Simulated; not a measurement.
# F2S2Dy2, a composed functional: a self-consistent calculation at fixed positions

Program: an electronic-structure code (development build), plane waves with its own PAW datasets. The cell is a known structure type with other elements put in, at an estimated volume. It was generated, and needn't be a real material.

## Input

Lengths are in Å, energies in eV and positions fractional. Keys for the starting density, mixing and convergence are left out.

```yaml
crystal:
  lattice:
    - [3.87465613, 0.0, 0.0]
    - [0.0, 3.87465613, 0.0]
    - [0.0, 0.0, 6.77338768]
  atoms:
    - { symbol: F, position: [0.75, 0.25, 0.0], spin: 0.0 }
    - { symbol: F, position: [0.25, 0.75, 0.0], spin: 0.0 }
    - { symbol: S, position: [0.25, 0.25, 0.6496], spin: 0.0 }
    - { symbol: S, position: [0.75, 0.75, 0.3504], spin: 0.0 }
    - { symbol: Dy, position: [0.25, 0.25, 0.23031], spin: 5.0 }
    - { symbol: Dy, position: [0.75, 0.75, 0.76969], spin: 5.0 }
kpoints:
  mp_grid: { grid: [5, 5, 3], shift: [0, 0, 0] }
magnetization:
  spin_polarized: true
scf:
  occupations: { method: fermi_dirac, width: 0.1275 }
hamiltonian:
  pseudopotentials: { kind: paw }
  xc:
    exchange: hjs_pbesol
    correlation: pbesol
    exx: { coeff: 0.273, omega: 0.199 }
basis:
  ecutwfc: 420
```

## Result

- Free energy: -24458.5324 eV per cell, -4076.4221 eV per atom (its zero depends on the PAW datasets)
- Energy extrapolated to zero smearing: -24458.5324 eV per cell
- Valence electrons: 66
- k-points at the start of the run: 12
- Spin: collinear
- Total spin moment of the cell: about 10.0 μB

Electrons near each atom are the smooth valence density's integral over a sphere (radii in Å: F 0.96, S 1.32, Dy 1.40). The spheres may overlap, only waves up to 11 Å⁻¹ are summed, and the values aren't ionic charges. The spin moments are the program's own, from other spheres that don't overlap.

| Atom | Electrons | Spin moment, μB |
|---|---|---|
| F 1 | 6.75 | 0.00 |
| F 2 | 6.75 | 0.00 |
| S 3 | 5.43 | -0.02 |
| S 4 | 5.43 | -0.02 |
| Dy 5 | 17.53 | 4.98 |
| Dy 6 | 17.53 | 4.98 |

Long-wave Fourier components of the smooth valence density, as its integral over the cell times exp(-iG·r), in electrons:

| h k l | d, Å | Re | Im |
|---|---|---|---|
| 0 0 1 | 6.773 | 11.6 | 0.00 |
| 0 0 2 | 3.387 | -16.5 | 0.00 |
| 0 1 1 | 3.363 | -21.4 | 0.00 |
| 0 1 -1 | 3.363 | 21.4 | 0.00 |
| 1 0 1 | 3.363 | -21.4 | 0.00 |
| 1 0 -1 | 3.363 | 21.4 | 0.00 |
| 1 1 0 | 2.740 | -17.3 | 0.00 |
| 1 -1 0 | 2.740 | 17.3 | 0.00 |
| 0 1 2 | 2.550 | -8.96 | 0.00 |
| 0 1 -2 | 2.550 | 8.96 | 0.00 |
| 1 0 2 | 2.550 | -8.96 | 0.00 |
| 1 0 -2 | 2.550 | 8.96 | 0.00 |
| 1 1 1 | 2.540 | 9.47 | 0.00 |
| 1 1 -1 | 2.540 | 9.47 | 0.00 |

This state isn't known to be the ground state. An open f shell has many self-consistent states, and a run often ends in a higher one.
